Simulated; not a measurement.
# VTe, PBE: a self-consistent calculation at fixed positions

Program: an electronic-structure code (development build), plane waves with its own PAW datasets. The cell is a known structure type with other elements put in, at an estimated volume. It was generated, and needn't be a real material.

## Input

Lengths are in Å, energies in eV and positions fractional. Keys for the starting density, mixing and convergence are left out.

```yaml
crystal:
  lattice:
    - [0.0, 3.21997465, 3.21997465]
    - [3.21997465, 0.0, 3.21997465]
    - [3.21997465, 3.21997465, 0.0]
  atoms:
    - { symbol: V, position: [0.0, 0.0, 0.0], spin: 3.0 }
    - { symbol: Te, position: [0.25, 0.25, 0.25] }
kpoints:
  mp_grid: { grid: [5, 5, 5], shift: [0.0, 0.0, 0.0] }
magnetization:
  spin_polarized: true
scf:
  occupations: { method: gaussian, width: 0.0597 }
hamiltonian:
  pseudopotentials: { kind: paw }
  xc: pbe
basis:
  ecutwfc: 420
```

## Result

- Free energy: -9892.0720 eV per cell, -4946.0360 eV per atom (its zero depends on the PAW datasets)
- Energy extrapolated to zero smearing: -9892.0696 eV per cell
- Valence electrons: 29
- k-points at the start of the run: 10
- Spin: collinear
- Total spin moment of the cell: about 3.0 μB

Electrons near each atom are the smooth valence density's integral over a sphere (radii in Å: V 1.40, Te 1.40). The spheres may overlap, only waves up to 11 Å⁻¹ are summed, and the values aren't ionic charges. The spin moments are the program's own, from other spheres that don't overlap.

| Atom | Electrons | Spin moment, μB |
|---|---|---|
| V 1 | 11.81 | 2.64 |
| Te 2 | 14.20 | -0.14 |

Long-wave Fourier components of the smooth valence density, as the integral over the cell of the density times exp(-iG·r), in electrons:

| h k l | d, Å | Re | Im |
|---|---|---|---|
| 0 1 0 | 3.718 | 9.47 | -11.1 |
| 1 0 0 | 3.718 | 9.47 | -11.1 |
| 0 0 1 | 3.718 | 9.47 | -11.1 |
| 1 1 1 | 3.718 | 9.47 | 11.1 |
| 0 1 1 | 3.220 | -1.22 | 0.00 |
| 1 0 1 | 3.220 | -1.22 | 0.00 |
| 1 1 0 | 3.220 | -1.22 | 0.00 |
| 1 -1 0 | 2.277 | 13.7 | 0.00 |
| 0 1 -1 | 2.277 | 13.7 | 0.00 |
| 1 0 -1 | 2.277 | 13.7 | 0.00 |
| 1 1 2 | 2.277 | 13.7 | 0.00 |
| 1 2 1 | 2.277 | 13.7 | 0.00 |
| 2 1 1 | 2.277 | 13.7 | 0.00 |
| 0 2 1 | 1.942 | 5.60 | 5.66 |

This state isn't known to be the ground state.
